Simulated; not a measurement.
# Ba2Te8Al4, a composed functional: a self-consistent calculation at fixed positions

Program: an electronic-structure code (development build), plane waves with its own PAW datasets. The cell is a slab in vacuum. It was generated, and needn't be a real material.

## Input

Lengths are in Å, energies in eV and positions fractional. Keys for the starting density, mixing and convergence are left out.

```yaml
crystal:
  lattice:
    - [8.653261, 0.0, 0.0]
    - [-0.124542, 8.751876, 0.0]
    - [0.0, 0.0, 18.15793]
  atoms:
    - { symbol: Ba, position: [0.244169, 0.26447, 0.044871] }
    - { symbol: Ba, position: [0.748065, 0.756191, 0.047064] }
    - { symbol: Te, position: [0.906864, 0.10333, 0.323762] }
    - { symbol: Te, position: [0.414963, 0.954636, 0.317443] }
    - { symbol: Te, position: [0.581507, 0.454224, 0.323243] }
    - { symbol: Te, position: [0.094538, 0.618702, 0.319511] }
    - { symbol: Te, position: [0.900835, 0.414414, 0.132607] }
    - { symbol: Te, position: [0.393889, 0.600833, 0.133912] }
    - { symbol: Te, position: [0.588934, 0.092695, 0.133062] }
    - { symbol: Te, position: [0.078905, 0.911442, 0.131123] }
    - { symbol: Al, position: [0.740558, 0.245796, 0.047023] }
    - { symbol: Al, position: [0.243716, 0.750323, 0.047439] }
    - { symbol: Al, position: [0.756694, 0.274469, 0.230949] }
    - { symbol: Al, position: [0.235658, 0.748429, 0.225026] }
kpoints:
  mp_grid: { grid: [2, 2, 1], shift: [0.0, 0.0, 0.0] }
magnetization:
  spin_polarized: false
scf:
  occupations: { method: fermi_dirac }
  lower_state_search: "off"
hamiltonian:
  pseudopotentials: { kind: paw }
  xc: { exchange: { pbe: 0.61, b88: 0.39 }, correlation: pbe }
basis:
  ecutwfc: 420
```

## Result

- Free energy: -69977.8559 eV per cell, -4998.4183 eV per atom (its zero depends on the PAW datasets)
- Energy extrapolated to zero smearing: -69977.6572 eV per cell
- Valence electrons: 160
- k-points at the start of the run: 4
- Spin: not polarised

Electrons near each atom are the smooth valence density's integral over a sphere (radii in Å: Ba 1.40, Te 1.40, Al 1.40). The spheres may overlap, only waves up to 11 Å⁻¹ are summed, and the values aren't ionic charges.

| Atom | Electrons |
|---|---|
| Ba 1 | 7.28 |
| Ba 2 | 7.29 |
| Te 3 | 13.96 |
| Te 4 | 13.88 |
| Te 5 | 13.92 |
| Te 6 | 14.07 |
| Te 7 | 14.27 |
| Te 8 | 14.30 |
| Te 9 | 14.22 |
| Te 10 | 14.23 |
| Al 11 | 2.07 |
| Al 12 | 2.08 |
| Al 13 | 2.04 |
| Al 14 | 2.23 |

Long-wave Fourier components of the smooth valence density, as its integral over the cell times exp(-iG·r), in electrons:

| h k l | d, Å | Re | Im |
|---|---|---|---|
| 0 0 1 | 18.158 | 39.4 | -116 |
| 0 0 2 | 9.079 | -29.8 | -26.4 |
| 0 1 0 | 8.752 | 0.48 | 2.00 |
| 1 0 0 | 8.652 | 0.32 | -0.08 |
| 0 1 1 | 7.884 | 1.62 | 0.05 |
| 0 1 -1 | 7.884 | -2.12 | 1.15 |
| 1 0 1 | 7.811 | 1.00 | -0.01 |
| 1 0 -1 | 7.811 | 1.44 | -0.38 |
| 0 1 2 | 6.301 | 0.37 | -1.01 |
| 0 1 -2 | 6.301 | -1.34 | -1.66 |
| 1 0 2 | 6.263 | 1.15 | -0.73 |
| 1 0 -2 | 6.263 | 1.15 | 2.28 |
| 1 -1 0 | 6.197 | -24.0 | -1.82 |
| 1 1 0 | 6.110 | 24.9 | 1.29 |

This state isn't known to be the ground state.
